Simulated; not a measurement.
# NdIn, r2SCAN: a self-consistent calculation at fixed positions

Program: an electronic-structure code (development build), plane waves with its own PAW datasets. The cell is a known structure type with other elements put in, at an estimated volume. It was generated, and needn't be a real material.

## Input

Lengths are in Å, energies in eV and positions fractional. Keys for the starting density, mixing and convergence are left out.

```yaml
crystal:
  lattice:
    - [0.0, 3.127281, 3.127281]
    - [3.127281, 0.0, 3.127281]
    - [3.127281, 3.127281, 0.0]
  atoms:
    - { symbol: Nd, position: [0.0, 0.0, 0.0] }
    - { symbol: In, position: [0.5, 0.5, 0.5] }
kpoints:
  mp_grid: { grid: [5, 5, 5], shift: [0.0, 0.0, 0.0] }
magnetization:
  spin_polarized: false
scf:
  occupations: { method: fermi_dirac }
  lower_state_search: standard
hamiltonian:
  pseudopotentials: { kind: paw }
  xc: r2scan
basis:
  ecutwfc: 500
```

## Result

- Free energy: -12954.4469 eV per cell, -6477.2234 eV per atom (its zero depends on the PAW datasets)
- Energy extrapolated to zero smearing: -12954.2349 eV per cell
- Valence electrons: 27
- k-points at the start of the run: 63 (the crystal's symmetry wasn't imposed)
- Spin: not polarised

Electrons near each atom are the smooth valence density's integral over a sphere (radii in Å: Nd 1.40, In 1.40). The spheres may overlap, only waves up to 11 Å⁻¹ are summed, and the values aren't ionic charges.

| Atom | Electrons |
|---|---|
| Nd 1 | 11.49 |
| In 2 | 11.62 |

Long-wave Fourier components of the smooth valence density, as its integral over the cell times exp(-iG·r), in electrons:

| h k l | d, Å | Re | Im |
|---|---|---|---|
| 0 1 0 | 3.611 | -0.81 | 0.00 |
| 1 0 0 | 3.611 | -0.81 | 0.00 |
| 1 1 1 | 3.611 | -0.81 | 0.00 |
| 0 0 1 | 3.611 | -0.81 | 0.00 |
| 0 1 1 | 3.127 | 14.6 | 0.00 |
| 1 0 1 | 3.127 | 14.6 | 0.00 |
| 1 1 0 | 3.127 | 14.6 | 0.00 |
| 1 2 1 | 2.211 | 9.45 | 0.00 |
| 2 1 1 | 2.211 | 9.45 | 0.00 |
| 0 1 -1 | 2.211 | 9.45 | 0.00 |
| 1 0 -1 | 2.211 | 9.45 | 0.00 |
| 1 1 2 | 2.211 | 9.45 | 0.00 |
| 1 -1 0 | 2.211 | 9.45 | 0.00 |
| 0 1 2 | 1.886 | -1.56 | 0.00 |

This state isn't known to be the ground state.
